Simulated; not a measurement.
# Rb2Bi2, PBE: a self-consistent calculation at fixed positions

Program: an electronic-structure code (development build), plane waves with its own PAW datasets. The cell is a slab in vacuum. It was generated, and needn't be a real material.

## Input

Lengths are in Å, energies in eV and positions fractional. Keys for the starting density, mixing and convergence are left out.

```yaml
crystal:
  lattice:
    - [6.575988, 0.0, 0.0]
    - [0.464484, 11.264586, 0.0]
    - [0.0, 0.0, 19.277088]
  atoms:
    - { symbol: Rb, position: [0.583414, 0.042638, 0.094171] }
    - { symbol: Rb, position: [0.297894, 0.498743, 0.297245] }
    - { symbol: Bi, position: [0.090895, 0.004691, 0.292992] }
    - { symbol: Bi, position: [0.960178, 0.493185, 0.092395] }
kpoints:
  mp_grid: { grid: [3, 2, 1], shift: [0.5, 0.5, 0.0] }
magnetization:
  spin_polarized: false
scf:
  occupations: { method: fermi_dirac }
  lower_state_search: "off"
hamiltonian:
  pseudopotentials: { kind: paw }
  xc: pbe
basis:
  ecutwfc: 420
```

## Result

- Free energy: -31322.9942 eV per cell, -7830.7486 eV per atom (its zero depends on the PAW datasets)
- Energy extrapolated to zero smearing: -31322.6879 eV per cell
- Valence electrons: 48
- k-points at the start of the run: 3
- Spin: not polarised

Electrons near each atom are the smooth valence density's integral over a sphere (radii in Å: Rb 1.40, Bi 1.40). The spheres may overlap, only waves up to 11 Å⁻¹ are summed, and the values aren't ionic charges.

| Atom | Electrons |
|---|---|
| Rb 1 | 7.40 |
| Rb 2 | 7.41 |
| Bi 3 | 12.68 |
| Bi 4 | 12.69 |

Long-wave Fourier components of the smooth valence density, as its integral over the cell times exp(-iG·r), in electrons:

| h k l | d, Å | Re | Im |
|---|---|---|---|
| 0 0 1 | 19.277 | 13.1 | -35.6 |
| 0 1 0 | 11.265 | -0.28 | -3.28 |
| 0 1 1 | 9.726 | -9.26 | -4.80 |
| 0 1 -1 | 9.726 | -5.28 | 0.56 |
| 0 0 2 | 9.639 | -10.3 | -8.78 |
| 0 1 2 | 7.324 | -10.2 | 7.96 |
| 0 1 -2 | 7.324 | -5.96 | -9.11 |
| 1 0 0 | 6.570 | 15.4 | -7.09 |
| 0 0 3 | 6.426 | 10.9 | -6.13 |
| 1 0 1 | 6.219 | -6.27 | -2.59 |
| 1 0 -1 | 6.219 | 12.5 | 21.2 |
| 1 1 0 | 5.780 | -4.46 | 0.70 |
| 0 2 0 | 5.632 | 36.9 | -2.99 |
| 0 1 3 | 5.582 | 2.38 | 9.96 |

This state isn't known to be the ground state.
